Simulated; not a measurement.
# Sn2Cl6Se2, r2SCAN: a self-consistent calculation at fixed positions

Program: an electronic-structure code (development build), plane waves with its own PAW datasets. The cell is a known structure type with other elements put in, then strained and with its atoms displaced. It was generated, and needn't be a real material.

## Input

Lengths are in Å, energies in eV and positions fractional. Keys for the starting density, mixing and convergence are left out.

```yaml
crystal:
  lattice:
    - [7.602126, 0.006065, -0.032569]
    - [0.00527, 6.617543, 0.01378]
    - [-1.575618, 0.009811, 5.314279]
  atoms:
    - { symbol: Sn, position: [0.123512, 0.267531, 0.063806] }
    - { symbol: Sn, position: [0.887902, 0.750856, 0.922224] }
    - { symbol: Cl, position: [0.121072, 0.253332, 0.676181] }
    - { symbol: Cl, position: [0.880236, 0.753536, 0.312559] }
    - { symbol: Cl, position: [0.334017, 0.993917, 0.181885] }
    - { symbol: Cl, position: [0.664704, 0.509464, 0.80366] }
    - { symbol: Cl, position: [0.668709, 0.016247, 0.802626] }
    - { symbol: Cl, position: [0.315929, 0.504121, 0.190532] }
    - { symbol: Se, position: [0.718351, 0.238073, 0.327336] }
    - { symbol: Se, position: [0.288728, 0.756258, 0.656735] }
kpoints:
  mp_grid: { grid: [3, 3, 4], shift: [0.5, 0.5, 0.5] }
magnetization:
  spin_polarized: false
scf:
  occupations: { method: fermi_dirac }
  lower_state_search: "off"
hamiltonian:
  pseudopotentials: { kind: paw }
  xc: r2scan
basis:
  ecutwfc: 500
```

## Result

- Free energy: -29534.2102 eV per cell, -2953.4210 eV per atom (its zero depends on the PAW datasets)
- Energy extrapolated to zero smearing: -29533.9844 eV per cell
- Valence electrons: 102
- k-points at the start of the run: 18
- Spin: not polarised

Electrons near each atom are the smooth valence density's integral over a sphere (radii in Å: Sn 1.40, Cl 1.28, Se 1.40). The spheres may overlap, only waves up to 11 Å⁻¹ are summed, and the values aren't ionic charges.

| Atom | Electrons |
|---|---|
| Sn 1 | 12.66 |
| Sn 2 | 12.46 |
| Cl 3 | 6.36 |
| Cl 4 | 6.33 |
| Cl 5 | 6.19 |
| Cl 6 | 6.24 |
| Cl 7 | 6.19 |
| Cl 8 | 6.36 |
| Se 9 | 14.48 |
| Se 10 | 14.49 |

Long-wave Fourier components of the smooth valence density, as its integral over the cell times exp(-iG·r), in electrons:

| h k l | d, Å | Re | Im |
|---|---|---|---|
| 1 0 0 | 7.279 | 8.95 | -0.81 |
| 0 1 0 | 6.617 | 0.40 | 0.25 |
| 0 0 1 | 5.307 | 9.56 | 0.31 |
| 1 0 -1 | 5.035 | 5.16 | 0.09 |
| 1 1 0 | 4.903 | 3.31 | 1.80 |
| 1 -1 0 | 4.890 | -6.40 | 1.84 |
| 0 1 1 | 4.149 | -22.7 | -1.14 |
| 0 1 -1 | 4.132 | 19.7 | -0.98 |
| 1 -1 -1 | 4.011 | 23.6 | -2.28 |
| 1 1 -1 | 4.003 | -28.6 | 1.56 |
| 1 0 1 | 3.799 | 15.7 | -0.28 |
| 2 0 0 | 3.640 | -29.1 | 0.29 |
| 2 0 -1 | 3.511 | 4.43 | -2.88 |
| 0 2 0 | 3.309 | -32.0 | 0.36 |

This state isn't known to be the ground state.
